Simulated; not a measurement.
# NiSi, PBE: a self-consistent calculation at fixed positions

Program: an electronic-structure code (development build), plane waves with its own PAW datasets. The system is an isolated atom, molecule or cluster in a periodic box.

## Input

Lengths are in Å, energies in eV and positions fractional. Keys for the starting density, mixing and convergence are left out.

```yaml
crystal:
  lattice:
    - [7.381438, 0.0, 0.0]
    - [0.0, 11.610356, 0.0]
    - [0.0, 0.0, 11.3525]
  atoms:
    - { symbol: Ni, position: [0.688096, 0.332767, 0.819205] }
    - { symbol: Si, position: [0.683082, 0.154846, 0.036172] }
kpoints:
  mp_grid: { grid: [1, 1, 1], shift: [0.0, 0.0, 0.0] }
magnetization:
  spin_polarized: false
scf:
  occupations: { method: fermi_dirac }
  lower_state_search: "off"
hamiltonian:
  pseudopotentials: { kind: paw }
  xc: pbe
basis:
  ecutwfc: 420
```

## Result

- Free energy: -6467.2251 eV per cell, -3233.6125 eV per atom (its zero depends on the PAW datasets)
- Energy extrapolated to zero smearing: -6467.0247 eV per cell
- Valence electrons: 22
- k-points at the start of the run: 1
- Spin: not polarised

Electrons near each atom are the smooth valence density's integral over a sphere (radii in Å: Ni 1.38, Si 1.40). The spheres may overlap, only waves up to 11 Å⁻¹ are summed, and the values aren't ionic charges.

| Atom | Electrons |
|---|---|
| Ni 1 | 16.83 |
| Si 2 | 2.51 |

Long-wave Fourier components of the smooth valence density, as its integral over the cell times exp(-iG·r), in electrons:

| h k l | d, Å | Re | Im |
|---|---|---|---|
| 0 1 0 | 11.610 | -6.71 | -18.3 |
| 0 0 1 | 11.352 | 11.0 | 15.2 |
| 0 1 1 | 8.117 | 11.1 | -17.1 |
| 0 1 -1 | 8.117 | -14.9 | -0.86 |
| 1 0 0 | 7.381 | -7.74 | 18.6 |
| 1 1 0 | 6.229 | 18.0 | 0.30 |
| 1 -1 0 | 6.229 | -13.1 | -12.6 |
| 1 0 1 | 6.188 | -17.2 | 3.61 |
| 1 0 -1 | 6.188 | 9.56 | 14.5 |
| 0 2 0 | 5.805 | -9.44 | 11.7 |
| 0 0 2 | 5.676 | -8.17 | 11.5 |
| 1 1 1 | 5.461 | 10.6 | 15.6 |
| 1 1 -1 | 5.461 | 5.83 | -13.1 |
| 1 -1 1 | 5.461 | 5.00 | -13.6 |

This state isn't known to be the ground state.
